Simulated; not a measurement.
# CuMn3N, B3LYP: a self-consistent calculation at fixed positions

Program: an electronic-structure code (development build), plane waves with its own PAW datasets. The cell is a known structure type with other elements put in, then strained and with its atoms displaced. It was generated, and needn't be a real material.

## Input

Lengths are in Å, energies in eV and positions fractional. Keys for the starting density, mixing and convergence are left out.

```yaml
crystal:
  lattice:
    - [3.985885, 0.00463, 0.041298]
    - [0.00463, 4.009277, 0.036242]
    - [0.041298, 0.036242, 4.028676]
  atoms:
    - { symbol: Cu, position: [0.996971, 0.021352, 0.010103], spin: 1.0 }
    - { symbol: Mn, position: [0.986421, 0.519416, 0.498187], spin: 4.5 }
    - { symbol: Mn, position: [0.486282, 0.999682, 0.505975], spin: 4.5 }
    - { symbol: Mn, position: [0.496697, 0.475915, 0.014765], spin: 4.5 }
    - { symbol: "N", position: [0.46721, 0.497895, 0.529448] }
kpoints:
  mp_grid: { grid: [3, 3, 3], shift: [0, 0, 0] }
magnetization:
  spin_polarized: true
scf:
  occupations: { method: fermi_dirac }
hamiltonian:
  pseudopotentials: { kind: paw }
  xc: b3lyp
basis:
  ecutwfc: 420
```

## Result

The hybrid ran on the mesh above. Its free energy and density were then corrected to a 5×5×5 mesh, by adding the change that a BLYP run showed between the two meshes.

- Free energy: -18732.0974 eV per cell, -3746.4195 eV per atom (its zero depends on the PAW datasets)
- Valence electrons: 69
- k-points at the start of the run: 14
- Spin: collinear
- Total spin moment of the cell: about 11.1 μB

Electrons near each atom are the smooth valence density's integral over a sphere (radii in Å: Cu 1.40, Mn 1.40, N 1.02). The spheres may overlap, only waves up to 11 Å⁻¹ are summed, and the values aren't ionic charges. The spin moments are the program's own, from other spheres that don't overlap.

| Atom | Electrons | Spin moment, μB |
|---|---|---|
| Cu 1 | 18.50 | -0.04 |
| Mn 2 | 14.58 | 3.29 |
| Mn 3 | 14.54 | 3.38 |
| Mn 4 | 14.55 | 3.35 |
| N 5 | 5.15 | -0.09 |

Long-wave Fourier components of the smooth valence density, as its integral over the cell times exp(-iG·r), in electrons:

| h k l | d, Å | Re | Im |
|---|---|---|---|
| 0 0 1 | 4.027 | 0.29 | -1.10 |
| 0 1 0 | 4.009 | 0.40 | -2.57 |
| 1 0 0 | 3.985 | 0.41 | -0.77 |
| 0 1 1 | 2.867 | 7.14 | -4.74 |
| 1 0 1 | 2.862 | 7.54 | -0.33 |
| 1 1 0 | 2.829 | 7.19 | 0.28 |
| 1 -1 0 | 2.823 | 7.37 | -1.39 |
| 0 1 -1 | 2.816 | 7.56 | -4.49 |
| 1 0 -1 | 2.804 | 7.15 | 1.79 |
| 1 1 1 | 2.345 | 35.9 | -1.45 |
| 1 -1 1 | 2.314 | 35.4 | 1.48 |
| 1 -1 -1 | 2.310 | 35.5 | 4.11 |
| 1 1 -1 | 2.286 | 35.3 | 1.20 |
| 0 0 2 | 2.014 | 36.0 | -4.04 |

This state isn't known to be the ground state.
